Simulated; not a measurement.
# S6Lu2Sr2Cu2, revPBE: a self-consistent calculation at fixed positions

Program: an electronic-structure code (development build), plane waves with its own PAW datasets. The cell is a crystal's, with a point defect. It was generated, and needn't be a real material.

## Input

Lengths are in Å, energies in eV and positions fractional. Keys for the starting density, mixing and convergence are left out.

```yaml
crystal:
  lattice:
    - [3.888883, 0.029172, 0.078179]
    - [1.896145, -6.371102, -0.061447]
    - [-0.200304, -0.155584, -10.096416]
  atoms:
    - { symbol: S, position: [0.97046, 0.013045, 0.989162] }
    - { symbol: Lu, position: [0.983775, 0.995437, 0.511019] }
    - { symbol: Sr, position: [0.679493, 0.518187, 0.724019] }
    - { symbol: Sr, position: [0.325456, 0.49323, 0.279121] }
    - { symbol: Cu, position: [0.480929, 0.036258, 0.745973] }
    - { symbol: Cu, position: [0.515312, 0.926437, 0.271349] }
    - { symbol: Lu, position: [0.367205, 0.270687, 0.934686] }
    - { symbol: S, position: [0.617906, 0.753537, 0.428862] }
    - { symbol: S, position: [0.73921, 0.72807, 0.086083] }
    - { symbol: S, position: [0.402538, 0.243867, 0.579887] }
    - { symbol: S, position: [0.147483, 0.830923, 0.75601] }
    - { symbol: S, position: [0.926785, 0.121226, 0.258136] }
kpoints:
  mp_grid: { grid: [5, 3, 2], shift: [0.5, 0.0, 0.5] }
magnetization:
  spin_polarized: false
scf:
  occupations: { method: fermi_dirac }
  lower_state_search: "off"
hamiltonian:
  pseudopotentials: { kind: paw }
  xc: revpbe
total_charge: 2
basis:
  ecutwfc: 420
```

## Result

- Free energy: -55294.5543 eV per cell, -4607.8795 eV per atom (its zero depends on the PAW datasets)
- Energy extrapolated to zero smearing: -55294.4364 eV per cell
- Valence electrons: 142
- k-points at the start of the run: 15
- Spin: not polarised

Electrons near each atom are the smooth valence density's integral over a sphere (radii in Å: S 1.32, Lu 1.40, Sr 1.40, Cu 1.40). The spheres may overlap, only waves up to 11 Å⁻¹ are summed, and the values aren't ionic charges.

| Atom | Electrons |
|---|---|
| S 1 | 5.18 |
| Lu 2 | 22.97 |
| Sr 3 | 8.13 |
| Sr 4 | 8.02 |
| Cu 5 | 18.99 |
| Cu 6 | 19.21 |
| Lu 7 | 22.84 |
| S 8 | 5.84 |
| S 9 | 5.12 |
| S 10 | 5.55 |
| S 11 | 5.49 |
| S 12 | 5.35 |

Long-wave Fourier components of the smooth valence density, as its integral over the cell times exp(-iG·r), in electrons:

| h k l | d, Å | Re | Im |
|---|---|---|---|
| 0 0 1 | 10.087 | -7.76 | 9.08 |
| 0 1 0 | 6.383 | 47.5 | -11.5 |
| 0 1 1 | 5.470 | -2.02 | -15.9 |
| 0 1 -1 | 5.320 | -38.6 | -18.9 |
| 0 0 2 | 5.043 | -8.54 | 13.6 |
| 0 1 2 | 4.018 | 8.48 | -15.6 |
| 0 1 -2 | 3.899 | -11.2 | -14.8 |
| 1 0 0 | 3.732 | -27.4 | -9.08 |
| 1 1 0 | 3.703 | -17.1 | 12.0 |
| 1 0 -1 | 3.555 | -25.9 | -6.99 |
| 1 1 -1 | 3.509 | -16.4 | 13.8 |
| 1 0 1 | 3.448 | -12.3 | -16.2 |
| 1 1 1 | 3.444 | -30.5 | 7.65 |
| 0 0 3 | 3.362 | 2.71 | 17.3 |

This state isn't known to be the ground state.
